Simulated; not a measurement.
# Rh6B4Er2, PBE: a self-consistent calculation at fixed positions

Program: an electronic-structure code (development build), plane waves with its own PAW datasets. The cell matches entry 1510671 of the Crystallography Open Database, at 0.995 times its volume per atom.

## Input

Lengths are in Å, energies in eV and positions fractional. Keys for the starting density, mixing and convergence are left out.

```yaml
crystal:
  lattice:
    - [5.34649693, 9.26525827, 0.0]
    - [2.67324846, -4.63262914, 0.0]
    - [0.04851286, 0.0, -3.09536029]
  atoms:
    - { symbol: Rh, position: [0.25, 0.0, 0.5], spin: 1.0 }
    - { symbol: Rh, position: [0.75, 0.0, 0.5], spin: -1.0 }
    - { symbol: Rh, position: [0.0, 0.5, 0.5], spin: 1.0 }
    - { symbol: Rh, position: [0.5, 0.5, 0.5], spin: -1.0 }
    - { symbol: B, position: [0.168, 0.664, 0.0] }
    - { symbol: B, position: [0.668, 0.664, 0.0] }
    - { symbol: B, position: [0.332, 0.336, 0.0] }
    - { symbol: B, position: [0.832, 0.336, 0.0] }
    - { symbol: Er, position: [0.0, 0.0, 0.0], spin: 3.0 }
    - { symbol: Er, position: [0.5, 0.0, 0.0], spin: -3.0 }
    - { symbol: Rh, position: [0.25, 0.5, 0.5], spin: 1.0 }
    - { symbol: Rh, position: [0.75, 0.5, 0.5], spin: -1.0 }
kpoints:
  mp_grid: { grid: [2, 4, 6], shift: [0.0, 0.5, 0.5] }
magnetization:
  spin_polarized: true
scf:
  occupations: { method: fermi_dirac }
hamiltonian:
  pseudopotentials: { kind: paw }
  xc: pbe
basis:
  ecutwfc: 420
```

## Result

- Free energy: -63223.5066 eV per cell, -5268.6255 eV per atom (its zero depends on the PAW datasets)
- Energy extrapolated to zero smearing: -63223.3381 eV per cell
- Valence electrons: 158
- k-points at the start of the run: 24
- Spin: collinear
- Total spin moment of the cell: about 0.0 μB

Electrons near each atom are the smooth valence density's integral over a sphere (radii in Å: Rh 1.40, B 1.15, Er 1.40). The spheres may overlap, only waves up to 11 Å⁻¹ are summed, and the values aren't ionic charges. The spin moments are the program's own, from other spheres that don't overlap.

| Atom | Electrons | Spin moment, μB |
|---|---|---|
| Rh 1 | 16.72 | 0.00 |
| Rh 2 | 16.72 | 0.00 |
| Rh 3 | 16.72 | 0.01 |
| Rh 4 | 16.72 | -0.01 |
| B 5 | 3.08 | 0.00 |
| B 6 | 3.08 | 0.00 |
| B 7 | 3.08 | 0.00 |
| B 8 | 3.08 | 0.00 |
| Er 9 | 20.02 | 2.62 |
| Er 10 | 20.02 | -2.62 |
| Rh 11 | 16.77 | 0.00 |
| Rh 12 | 16.77 | 0.00 |

Long-wave Fourier components of the smooth valence density, as its integral over the cell times exp(-iG·r), in electrons:

| h k l | d, Å | Re | Im |
|---|---|---|---|
| 2 -1 0 | 4.633 | 4.20 | 0.00 |
| 0 1 0 | 4.630 | 3.84 | 0.00 |
| 2 0 0 | 4.630 | 3.83 | 0.00 |
| 0 0 1 | 3.095 | -30.6 | 0.00 |
| 2 -2 0 | 2.674 | 11.5 | 0.00 |
| 4 -1 0 | 2.674 | 11.5 | 0.00 |
| 2 1 0 | 2.673 | 11.5 | 0.00 |
| 0 1 1 | 2.590 | 42.5 | 0.00 |
| 2 0 1 | 2.590 | 42.5 | 0.00 |
| 2 -1 1 | 2.574 | 42.5 | 0.00 |
| 2 -1 -1 | 2.574 | 42.5 | 0.00 |
| 0 1 -1 | 2.557 | 42.0 | 0.00 |
| 2 0 -1 | 2.557 | 42.0 | 0.00 |
| 4 -2 0 | 2.316 | 70.7 | 0.00 |

This state isn't known to be the ground state. An open f shell has many self-consistent states, and a run often ends in a higher one.
